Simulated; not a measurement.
# Sr2I2H2, r2SCAN: a self-consistent calculation at fixed positions

Program: an electronic-structure code (development build), plane waves with its own PAW datasets. The cell is a crystal's, with a point defect. It was generated, and needn't be a real material.

## Input

Lengths are in Å, energies in eV and positions fractional. Keys for the starting density, mixing and convergence are left out.

```yaml
crystal:
  lattice:
    - [4.403087, 0.124953, -0.044697]
    - [0.124953, 4.666554, 0.128721]
    - [-0.086409, 0.248843, 8.47762]
  atoms:
    - { symbol: Sr, position: [0.092826, 0.502543, 0.213874] }
    - { symbol: Sr, position: [0.515134, 0.985902, 0.780626] }
    - { symbol: I, position: [0.03804, 0.989146, 0.018348] }
    - { symbol: H, position: [0.448489, 0.481073, 0.021174] }
    - { symbol: I, position: [0.989722, 0.490708, 0.681396] }
    - { symbol: H, position: [0.462664, 0.933573, 0.310904] }
kpoints:
  mp_grid: { grid: [4, 4, 2], shift: [0.5, 0.5, 0.5] }
magnetization:
  spin_polarized: false
scf:
  occupations: { method: fermi_dirac }
  lower_state_search: "off"
hamiltonian:
  pseudopotentials: { kind: paw }
  xc: r2scan
basis:
  ecutwfc: 500
```

## Result

- Free energy: -22202.5776 eV per cell, -3700.4296 eV per atom (its zero depends on the PAW datasets)
- Energy extrapolated to zero smearing: -22202.5776 eV per cell
- Valence electrons: 56
- k-points at the start of the run: 16
- Spin: not polarised

Electrons near each atom are the smooth valence density's integral over a sphere (radii in Å: Sr 1.40, I 1.40, H 0.66). The spheres may overlap, only waves up to 11 Å⁻¹ are summed, and the values aren't ionic charges.

| Atom | Electrons |
|---|---|
| Sr 1 | 8.08 |
| Sr 2 | 8.05 |
| I 3 | 15.37 |
| H 4 | 0.62 |
| I 5 | 15.19 |
| H 6 | 0.57 |

Long-wave Fourier components of the smooth valence density, as the integral over the cell of the density times exp(-iG·r), in electrons:

| h k l | d, Å | Re | Im |
|---|---|---|---|
| 0 0 1 | 8.466 | 13.4 | 11.4 |
| 0 1 0 | 4.655 | -0.07 | 1.20 |
| 1 0 0 | 4.397 | 22.8 | -5.78 |
| 0 0 2 | 4.233 | -7.06 | -12.6 |
| 0 1 1 | 4.182 | 17.2 | -0.55 |
| 0 1 -1 | 3.983 | 15.3 | 2.63 |
| 1 0 -1 | 3.939 | 11.3 | -4.23 |
| 1 0 1 | 3.867 | 1.09 | -3.89 |
| 1 1 0 | 3.290 | -9.26 | -0.43 |
| 0 1 2 | 3.226 | 15.2 | 11.0 |
| 1 -1 0 | 3.111 | -9.20 | 0.56 |
| 1 1 1 | 3.092 | 16.9 | -10.9 |
| 1 0 -2 | 3.085 | 4.99 | 13.1 |
| 0 1 -2 | 3.046 | 15.9 | -9.80 |

This state isn't known to be the ground state.
